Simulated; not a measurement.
# MnO3Ba, PBE +U: a self-consistent calculation at fixed positions

Program: an electronic-structure code (development build), plane waves with its own PAW datasets. The cell is a known structure type with other elements put in, at an estimated volume. It was generated, and needn't be a real material.

## Input

Lengths are in Å, energies in eV and positions fractional. Keys for the starting density, mixing and convergence are left out.

```yaml
crystal:
  lattice:
    - [3.78322171, 0.0, 0.0]
    - [0.0, 3.78322171, 0.0]
    - [0.0, 0.0, 3.78322171]
  atoms:
    - { symbol: Mn, position: [0.0, 0.0, 0.0], spin: -4.01 }
    - { symbol: O, position: [0.5, 0.0, 0.0], spin: 0.6 }
    - { symbol: O, position: [0.0, 0.5, 0.0], spin: 0.6 }
    - { symbol: O, position: [0.0, 0.0, 0.5], spin: 0.6 }
    - { symbol: Ba, position: [0.5, 0.5, 0.5], spin: 0.6 }
kpoints:
  mp_grid: { grid: [5, 5, 5], shift: [0.0, 0.0, 0.0] }
magnetization:
  spin_polarized: true
scf:
  occupations: { method: gaussian, width: 0.0799 }
  lower_state_search: "off"
hamiltonian:
  pseudopotentials: { kind: paw }
  xc: pbe
  hubbard:
    projectors: all-electron-ortho-atomic
    sites: [{ species: Mn, l: d, u_eff: 2.44 }]
basis:
  ecutwfc: 420
```

## Result

- Free energy: -11551.7040 eV per cell, -2310.3408 eV per atom (its zero depends on the PAW datasets)
- Valence electrons: 43
- Spin: collinear
- Total spin moment of the cell: about -3.0 μB

Electrons near each atom are the smooth valence density's integral over a sphere (radii in Å: Mn 1.40, O 0.95, Ba 1.40). The spheres may overlap, only waves up to 11 Å⁻¹ are summed, and the values aren't ionic charges. The spin moments are the program's own, from other spheres that don't overlap.

| Atom | Electrons | Spin moment, μB |
|---|---|---|
| Mn 1 | 15.92 | -2.49 |
| O 2 | 5.76 | -0.03 |
| O 3 | 5.76 | -0.03 |
| O 4 | 5.76 | -0.03 |
| Ba 5 | 7.58 | 0.00 |

Eigenvalues of the Hubbard occupation matrices (spin up; spin down):

- Mn 1 3d: 0.18 0.18 0.18 0.30 0.30; 0.50 0.50 0.99 0.99 0.99

Long-wave Fourier components of the smooth valence density, as the integral over the cell of the density times exp(-iG·r), in electrons:

| h k l | d, Å | Re | Im |
|---|---|---|---|
| 0 0 1 | 3.783 | 11.5 | 0.00 |
| 0 1 0 | 3.783 | 11.5 | 0.00 |
| 1 0 0 | 3.783 | 11.5 | 0.00 |
| 0 1 1 | 2.675 | 8.00 | 0.00 |
| 0 1 -1 | 2.675 | 8.00 | 0.00 |
| 1 0 1 | 2.675 | 8.00 | 0.00 |
| 1 0 -1 | 2.675 | 8.00 | 0.00 |
| 1 1 0 | 2.675 | 8.00 | 0.00 |
| 1 -1 0 | 2.675 | 8.00 | 0.00 |
| 1 1 1 | 2.184 | -3.59 | 0.00 |
| 1 1 -1 | 2.184 | -3.59 | 0.00 |
| 1 -1 1 | 2.184 | -3.59 | 0.00 |
| 1 -1 -1 | 2.184 | -3.59 | 0.00 |
| 0 0 2 | 1.892 | 16.0 | 0.00 |

This state isn't known to be the ground state.
